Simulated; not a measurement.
# Cu2S4, r2SCAN +U: a self-consistent calculation at fixed positions

Program: an electronic-structure code (development build), plane waves with its own PAW datasets. The cell is a known structure type with other elements put in, at an estimated volume. It was generated, and needn't be a real material.

## Input

Lengths are in Å, energies in eV and positions fractional. Keys for the starting density, mixing and convergence are left out.

```yaml
crystal:
  lattice:
    - [4.45590602, 0.0, 0.0]
    - [0.0, 5.43908193, 0.0]
    - [0.0, 0.0, 3.39167437]
  atoms:
    - { symbol: Cu, position: [0.0, 0.0, 0.0] }
    - { symbol: Cu, position: [0.5, 0.5, 0.5] }
    - { symbol: S, position: [0.1999, 0.37804, 0.0] }
    - { symbol: S, position: [0.8001, 0.62196, 0.0] }
    - { symbol: S, position: [0.6999, 0.12196, 0.5] }
    - { symbol: S, position: [0.3001, 0.87804, 0.5] }
kpoints:
  mp_grid: { grid: [4, 4, 5], shift: [0.5, 0.5, 0.0] }
magnetization:
  spin_polarized: true
scf:
  occupations: { method: fermi_dirac }
hamiltonian:
  pseudopotentials: { kind: paw }
  xc: r2scan
  hubbard:
    projectors: all-electron-ortho-atomic
    sites: [{ species: Cu, l: d, u_eff: 4.52 }]
basis:
  ecutwfc: 500
```

## Result

- Free energy: -16883.4740 eV per cell, -2813.9123 eV per atom (its zero depends on the PAW datasets)
- Energy extrapolated to zero smearing: -16883.4316 eV per cell
- Valence electrons: 62
- k-points at the start of the run: 12
- Spin: collinear, with every site's spin moment under 0.01 μB

Electrons near each atom are the smooth valence density's integral over a sphere (radii in Å: Cu 1.40, S 1.32). The spheres may overlap, only waves up to 11 Å⁻¹ are summed, and the values aren't ionic charges.

| Atom | Electrons |
|---|---|
| Cu 1 | 19.43 |
| Cu 2 | 19.43 |
| S 3 | 5.53 |
| S 4 | 5.53 |
| S 5 | 5.53 |
| S 6 | 5.53 |

Long-wave Fourier components of the smooth valence density, as the integral over the cell of the density times exp(-iG·r), in electrons:

| h k l | d, Å | Re | Im |
|---|---|---|---|
| 1 1 0 | 3.447 | 28.1 | 0.00 |
| 1 -1 0 | 3.447 | 28.1 | 0.00 |
| 0 1 1 | 2.878 | 21.9 | 0.00 |
| 0 1 -1 | 2.878 | 21.9 | 0.00 |
| 0 2 0 | 2.720 | 28.2 | 0.00 |
| 1 0 1 | 2.699 | 30.4 | 0.00 |
| 1 0 -1 | 2.699 | 30.4 | 0.00 |
| 1 1 1 | 2.418 | -4.16 | 0.00 |
| 1 1 -1 | 2.418 | -4.16 | 0.00 |
| 1 -1 1 | 2.418 | 4.16 | 0.00 |
| 1 -1 -1 | 2.418 | 4.16 | 0.00 |
| 1 2 0 | 2.321 | 5.57 | 0.00 |
| 1 -2 0 | 2.321 | -5.57 | 0.00 |
| 2 0 0 | 2.228 | 20.4 | 0.00 |

This state isn't known to be the ground state.
